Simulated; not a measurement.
# I4Ge2Tl2, HSE06: a self-consistent calculation at fixed positions

Program: an electronic-structure code (development build), plane waves with its own PAW datasets. The cell is a known structure type with other elements put in, at an estimated volume. It was generated, and needn't be a real material.

## Input

Lengths are in Å, energies in eV and positions fractional. Keys for the starting density, mixing and convergence are left out.

```yaml
crystal:
  lattice:
    - [-4.177547, 4.177547, 3.836932]
    - [4.177547, -4.177547, 3.836932]
    - [4.177547, 4.177547, -3.836932]
  atoms:
    - { symbol: I, position: [0.682, 0.182, 0.864] }
    - { symbol: I, position: [0.182, 0.318, 0.5] }
    - { symbol: I, position: [0.318, 0.818, 0.136] }
    - { symbol: I, position: [0.818, 0.682, 0.5] }
    - { symbol: Ge, position: [0.25, 0.25, 0.0] }
    - { symbol: Ge, position: [0.75, 0.75, 0.0] }
    - { symbol: Tl, position: [0.25, 0.75, 0.5] }
    - { symbol: Tl, position: [0.75, 0.25, 0.5] }
kpoints:
  mp_grid: { grid: [2, 2, 2], shift: [0, 0, 0] }
magnetization:
  spin_polarized: false
scf:
  occupations: { method: fermi_dirac }
hamiltonian:
  pseudopotentials: { kind: paw }
  xc: hse06
basis:
  ecutwfc: 420
```

## Result

The hybrid ran on the mesh above. Its free energy and density were then corrected to a 3×3×3 mesh, by adding the change that a PBE run showed between the two meshes.

- Free energy: -61553.4480 eV per cell, -7694.1810 eV per atom (its zero depends on the PAW datasets)
- Valence electrons: 122
- k-points at the start of the run: 4
- Spin: not polarised

Electrons near each atom are the smooth valence density's integral over a sphere (radii in Å: I 1.40, Ge 1.40, Tl 1.40). The spheres may overlap, only waves up to 11 Å⁻¹ are summed, and the values aren't ionic charges.

| Atom | Electrons |
|---|---|
| I 1 | 15.11 |
| I 2 | 15.11 |
| I 3 | 15.11 |
| I 4 | 15.11 |
| Ge 5 | 12.21 |
| Ge 6 | 12.21 |
| Tl 7 | 11.39 |
| Tl 8 | 11.39 |

Long-wave Fourier components of the smooth valence density, as its integral over the cell times exp(-iG·r), in electrons:

| h k l | d, Å | Re | Im |
|---|---|---|---|
| 0 0 1 | 5.908 | -6.90 | 0.00 |
| 1 -1 0 | 5.908 | -6.90 | 0.00 |
| 1 -1 -1 | 4.178 | 7.02 | 0.00 |
| 1 -1 1 | 4.178 | 7.02 | 0.00 |
| 1 1 -1 | 3.837 | 9.91 | 0.00 |
| 2 -1 0 | 3.359 | 30.4 | 0.00 |
| 2 -1 -1 | 3.359 | -30.4 | 0.00 |
| 0 1 1 | 3.359 | 30.4 | 0.00 |
| 0 1 -2 | 3.359 | -30.4 | 0.00 |
| 1 0 1 | 3.359 | -30.4 | 0.00 |
| 1 0 -2 | 3.359 | 30.4 | 0.00 |
| 1 -2 0 | 3.359 | -30.4 | 0.00 |
| 1 -2 1 | 3.359 | 30.4 | 0.00 |
| 1 1 -2 | 3.218 | -12.1 | 0.00 |

This state isn't known to be the ground state.
